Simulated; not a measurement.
# BaNiHg2F5, a composed functional: a self-consistent calculation at fixed positions

Program: an electronic-structure code (development build), plane waves with its own PAW datasets. The cell is a known structure type with other elements put in, then strained and with its atoms displaced. It was generated, and needn't be a real material.

## Input

Lengths are in Å, energies in eV and positions fractional. Keys for the starting density, mixing and convergence are left out.

```yaml
crystal:
  lattice:
    - [0.020912, 5.837527, -0.071471]
    - [3.838822, 0.013658, 0.098697]
    - [1.78139, 2.995814, -5.600161]
  atoms:
    - { symbol: Ba, position: [0.053801, 0.989372, 0.941414] }
    - { symbol: Ni, position: [0.508636, 0.548118, 0.004044] }
    - { symbol: Hg, position: [0.714927, 0.257977, 0.571038] }
    - { symbol: Hg, position: [0.31648, 0.834349, 0.404118] }
    - { symbol: F, position: [0.092568, 0.308617, 0.325946] }
    - { symbol: F, position: [0.581554, 0.415601, 0.284828] }
    - { symbol: F, position: [0.877704, 0.599001, 0.723341] }
    - { symbol: F, position: [0.418615, 0.664491, 0.68714] }
    - { symbol: F, position: [0.484897, 0.085534, 0.948251] }
kpoints:
  mp_grid: { grid: [2, 3, 2], shift: [0, 0, 0] }
magnetization:
  spin_polarized: false
scf:
  occupations: { method: cold, width: 0.2209 }
hamiltonian:
  pseudopotentials: { kind: paw }
  xc:
    exchange: pbe
    correlation: pbe
    exx: { coeff: 0.141, omega: 0.106 }
basis:
  ecutwfc: 420
```

## Result

The hybrid ran on the mesh above. Its free energy and density were then corrected to a 4×5×3 mesh, by adding the change that a PBE run showed between the two meshes.

- Free energy: -43459.2628 eV per cell, -4828.8070 eV per atom (its zero depends on the PAW datasets)
- Valence electrons: 103
- k-points at the start of the run: 8
- Spin: not polarised

Electrons near each atom are the smooth valence density's integral over a sphere (radii in Å: Ba 1.40, Ni 1.38, Hg 1.40, F 0.96). The spheres may overlap, only waves up to 11 Å⁻¹ are summed, and the values aren't ionic charges.

| Atom | Electrons |
|---|---|
| Ba 1 | 7.35 |
| Ni 2 | 17.85 |
| Hg 3 | 18.76 |
| Hg 4 | 18.68 |
| F 5 | 6.74 |
| F 6 | 6.74 |
| F 7 | 6.74 |
| F 8 | 6.75 |
| F 9 | 6.81 |

Long-wave Fourier components of the smooth valence density, as its integral over the cell times exp(-iG·r), in electrons:

| h k l | d, Å | Re | Im |
|---|---|---|---|
| 0 0 1 | 5.607 | -8.74 | 2.07 |
| 1 0 1 | 5.231 | -23.8 | 0.57 |
| 1 0 0 | 5.125 | -28.2 | -0.02 |
| 0 1 0 | 3.688 | -13.0 | -0.15 |
| 0 1 1 | 3.572 | -8.23 | 3.70 |
| 1 1 1 | 3.217 | -13.3 | 4.05 |
| 1 -1 0 | 3.193 | -10.0 | -5.63 |
| 1 0 2 | 3.184 | 4.88 | 1.58 |
| 1 0 -1 | 3.112 | 3.92 | -2.99 |
| 2 0 1 | 2.918 | 24.0 | -4.18 |
| 1 -1 1 | 2.845 | 33.3 | -2.66 |
| 1 1 0 | 2.827 | 29.7 | -17.2 |
| 0 0 2 | 2.803 | 14.7 | 7.39 |
| 1 1 2 | 2.755 | 29.3 | -8.21 |

This state isn't known to be the ground state.
